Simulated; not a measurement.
# Cu2I2, r2SCAN +U with spin-orbit coupling: a self-consistent calculation at fixed positions

Program: an electronic-structure code (development build), plane waves with its own PAW datasets. The cell matches entry 7222857 of the Crystallography Open Database, at 0.944 times its volume per atom.

## Input

Lengths are in Å, energies in eV and positions fractional. Keys for the starting density, mixing and convergence are left out.

```yaml
crystal:
  lattice:
    - [3.016715, 3.016715, 6.03343]
    - [6.03343, 3.016715, 3.016715]
    - [3.016715, 6.03343, 3.016715]
  atoms:
    - { symbol: Cu, position: [0.125, 0.125, 0.125], spin: 1, spin_axis: [0.40825, 0.8165, 0.40825] }
    - { symbol: Cu, position: [0.625, 0.625, 0.625], spin: 1, spin_axis: [0.40825, 0.8165, 0.40825] }
    - { symbol: I, position: [0.0, 0.0, 0.0] }
    - { symbol: I, position: [0.5, 0.5, 0.5] }
kpoints:
  mp_grid: { grid: [5, 5, 5], shift: [0.5, 0.5, 0.5] }
magnetization:
  noncollinear: true
  spin_orbit: true
scf:
  occupations: { method: fermi_dirac }
hamiltonian:
  pseudopotentials: { kind: paw_fr }
  xc: r2scan
  hubbard:
    projectors: all-electron-ortho-atomic
    sites: [{ species: Cu, l: d, u_eff: 4.85 }]
basis:
  ecutwfc: 500
```

## Result

- Free energy: -28291.5522 eV per cell, -7072.8881 eV per atom (its zero depends on the PAW datasets)
- Energy extrapolated to zero smearing: -28291.5522 eV per cell
- Valence electrons: 72
- k-points at the start of the run: 65
- Spin: spinor wavefunctions, with every site's spin moment under 0.01 μB

Electrons near each atom are the smooth valence density's integral over a sphere (radii in Å: Cu 1.40, I 1.40). The spheres may overlap, only waves up to 11 Å⁻¹ are summed, and the values aren't ionic charges.

| Atom | Electrons |
|---|---|
| Cu 1 | 18.49 |
| Cu 2 | 18.49 |
| I 3 | 15.23 |
| I 4 | 15.23 |

Eigenvalues of the Hubbard occupation matrices (spin and orbital together):

- Cu 1 3d: 0.99 0.99 0.99 0.99 0.99 0.99 1.00 1.00 1.00 1.00
- Cu 2 3d: 0.99 0.99 0.99 0.99 0.99 0.99 1.00 1.00 1.00 1.00

Long-wave Fourier components of the smooth valence density, as its integral over the cell times exp(-iG·r), in electrons:

| h k l | d, Å | Re | Im |
|---|---|---|---|
| 1 0 1 | 3.483 | 22.7 | -31.0 |
| 2 2 2 | 3.483 | 22.7 | 31.0 |
| 0 1 1 | 3.483 | 22.7 | -31.0 |
| 1 1 0 | 3.483 | 22.7 | -31.0 |
| 1 1 2 | 3.017 | -9.03 | 0.00 |
| 1 2 1 | 3.017 | -9.03 | 0.00 |
| 2 1 1 | 3.017 | -9.03 | 0.00 |
| 0 1 -1 | 2.133 | 38.2 | 0.00 |
| 3 3 2 | 2.133 | 38.2 | 0.00 |
| 1 0 -1 | 2.133 | 38.2 | 0.00 |
| 1 -1 0 | 2.133 | 38.2 | 0.00 |
| 2 3 3 | 2.133 | 38.2 | 0.00 |
| 3 2 3 | 2.133 | 38.2 | 0.00 |
| 1 3 2 | 1.819 | 11.3 | 21.2 |

This state isn't known to be the ground state.
